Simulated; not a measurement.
# Pr4Pd4Sn4, PBE: a self-consistent calculation at fixed positions

Program: an electronic-structure code (development build), plane waves with its own PAW datasets. The cell is disordered. It was generated, and needn't be a real material.

## Input

Lengths are in Å, energies in eV and positions fractional. Keys for the starting density, mixing and convergence are left out.

```yaml
crystal:
  lattice:
    - [6.507909, 1.78199, 0.356107]
    - [-0.584209, 6.773225, 1.716758]
    - [-0.488192, -0.393666, 6.397733]
  atoms:
    - { symbol: Pr, position: [0.774494, 0.958105, 0.722238] }
    - { symbol: Pr, position: [0.182386, 0.700556, 0.038229] }
    - { symbol: Pr, position: [0.314478, 0.256064, 0.838698] }
    - { symbol: Pr, position: [0.719889, 0.155283, 0.194645] }
    - { symbol: Pd, position: [0.12548, 0.769244, 0.484562] }
    - { symbol: Pd, position: [0.631283, 0.659938, 0.092974] }
    - { symbol: Pd, position: [0.802553, 0.609114, 0.477956] }
    - { symbol: Pd, position: [0.091404, 0.317704, 0.276044] }
    - { symbol: Sn, position: [0.444842, 0.436683, 0.413488] }
    - { symbol: Sn, position: [0.367575, 0.022435, 0.488336] }
    - { symbol: Sn, position: [0.888637, 0.45384, 0.884477] }
    - { symbol: Sn, position: [0.484565, 0.653912, 0.705966] }
kpoints:
  mp_grid: { grid: [3, 3, 3], shift: [0.0, 0.5, 0.0] }
magnetization:
  spin_polarized: false
scf:
  occupations: { method: fermi_dirac }
  lower_state_search: "off"
hamiltonian:
  pseudopotentials: { kind: paw }
  xc: pbe
basis:
  ecutwfc: 420
```

## Result

- Free energy: -79726.6499 eV per cell, -6643.8875 eV per atom (its zero depends on the PAW datasets)
- Energy extrapolated to zero smearing: -79725.7394 eV per cell
- Valence electrons: 180
- k-points at the start of the run: 14
- Spin: not polarised

Electrons near each atom are the smooth valence density's integral over a sphere (radii in Å: Pr 1.40, Pd 1.40, Sn 1.40). The spheres may overlap, only waves up to 11 Å⁻¹ are summed, and the values aren't ionic charges.

| Atom | Electrons |
|---|---|
| Pr 1 | 10.51 |
| Pr 2 | 10.52 |
| Pr 3 | 10.53 |
| Pr 4 | 10.49 |
| Pd 5 | 17.33 |
| Pd 6 | 17.35 |
| Pd 7 | 17.34 |
| Pd 8 | 17.28 |
| Sn 9 | 12.50 |
| Sn 10 | 12.51 |
| Sn 11 | 12.51 |
| Sn 12 | 12.65 |

Long-wave Fourier components of the smooth valence density, as its integral over the cell times exp(-iG·r), in electrons:

| h k l | d, Å | Re | Im |
|---|---|---|---|
| 0 1 0 | 6.746 | -31.7 | 19.1 |
| 1 0 0 | 6.618 | -3.36 | 2.01 |
| 0 0 1 | 6.292 | -20.7 | -9.37 |
| 1 1 0 | 5.276 | -13.2 | -13.1 |
| 0 1 1 | 5.148 | -20.1 | -2.91 |
| 1 0 -1 | 4.742 | 3.11 | 21.7 |
| 1 0 1 | 4.398 | -2.43 | 4.68 |
| 1 -1 0 | 4.316 | 7.65 | -5.18 |
| 1 1 1 | 4.252 | -4.07 | -7.91 |
| 0 1 -1 | 4.199 | 5.05 | -17.1 |
| 1 -1 -1 | 3.897 | -6.27 | 22.6 |
| 1 1 -1 | 3.862 | 2.28 | -7.78 |
| 0 2 0 | 3.373 | -13.0 | -16.9 |
| 2 0 0 | 3.309 | -10.1 | -4.59 |

This state isn't known to be the ground state.
